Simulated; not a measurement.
# F6Se2Rb2, r2SCAN: a self-consistent calculation at fixed positions

Program: an electronic-structure code (development build), plane waves with its own PAW datasets. The cell is a known structure type with other elements put in, at an estimated volume. It was generated, and needn't be a real material.

## Input

Lengths are in Å, energies in eV and positions fractional. Keys for the starting density, mixing and convergence are left out.

```yaml
crystal:
  lattice:
    - [-0.404722, 6.282284, 0.0]
    - [2.940572, 3.141142, 4.625842]
    - [2.940572, 3.141142, -4.625842]
  atoms:
    - { symbol: F, position: [0.963, 0.239, 0.239] }
    - { symbol: F, position: [0.037, 0.761, 0.761] }
    - { symbol: F, position: [0.5, 0.2305, 0.7695] }
    - { symbol: F, position: [0.5, 0.7695, 0.2305] }
    - { symbol: F, position: [0.442, 0.278, 0.278] }
    - { symbol: F, position: [0.558, 0.722, 0.722] }
    - { symbol: Se, position: [0.5, 0.5, 0.5] }
    - { symbol: Rb, position: [0.0, 0.2516, 0.7484] }
    - { symbol: Rb, position: [0.0, 0.7484, 0.2516] }
    - { symbol: Se, position: [0.5, 0.0, 0.0] }
kpoints:
  mp_grid: { grid: [4, 4, 4], shift: [0.5, 0.0, 0.0] }
magnetization:
  spin_polarized: false
scf:
  occupations: { method: fermi_dirac }
  lower_state_search: "off"
hamiltonian:
  pseudopotentials: { kind: paw }
  xc: r2scan
basis:
  ecutwfc: 500
```

## Result

- Free energy: -22370.3303 eV per cell, -2237.0330 eV per atom (its zero depends on the PAW datasets)
- Energy extrapolated to zero smearing: -22370.2634 eV per cell
- Valence electrons: 92
- k-points at the start of the run: 20
- Spin: not polarised

Electrons near each atom are the smooth valence density's integral over a sphere (radii in Å: F 0.96, Se 1.40, Rb 1.40). The spheres may overlap, only waves up to 11 Å⁻¹ are summed, and the values aren't ionic charges.

| Atom | Electrons |
|---|---|
| F 1 | 6.64 |
| F 2 | 6.64 |
| F 3 | 6.65 |
| F 4 | 6.65 |
| F 5 | 6.66 |
| F 6 | 6.66 |
| Se 7 | 14.64 |
| Rb 8 | 7.43 |
| Rb 9 | 7.43 |
| Se 10 | 14.66 |

Long-wave Fourier components of the smooth valence density, as its integral over the cell times exp(-iG·r), in electrons:

| h k l | d, Å | Re | Im |
|---|---|---|---|
| 1 0 1 | 5.197 | -0.26 | 0.00 |
| 1 1 0 | 5.197 | -0.26 | 0.00 |
| 0 0 1 | 5.192 | 0.09 | 0.00 |
| 0 1 0 | 5.192 | 0.09 | 0.00 |
| 0 1 -1 | 4.626 | 26.9 | 0.00 |
| 1 0 0 | 4.589 | -26.0 | 0.00 |
| 1 1 1 | 4.303 | -25.7 | 0.00 |
| 1 1 -1 | 3.258 | -19.9 | 0.00 |
| 1 -1 1 | 3.258 | -19.9 | 0.00 |
| 1 0 2 | 3.151 | -19.3 | 0.00 |
| 1 2 0 | 3.151 | -19.3 | 0.00 |
| 2 1 1 | 3.141 | 22.4 | 0.00 |
| 0 1 1 | 3.136 | 20.5 | 0.00 |
| 1 2 -1 | 2.768 | 4.93 | 0.00 |

This state isn't known to be the ground state.
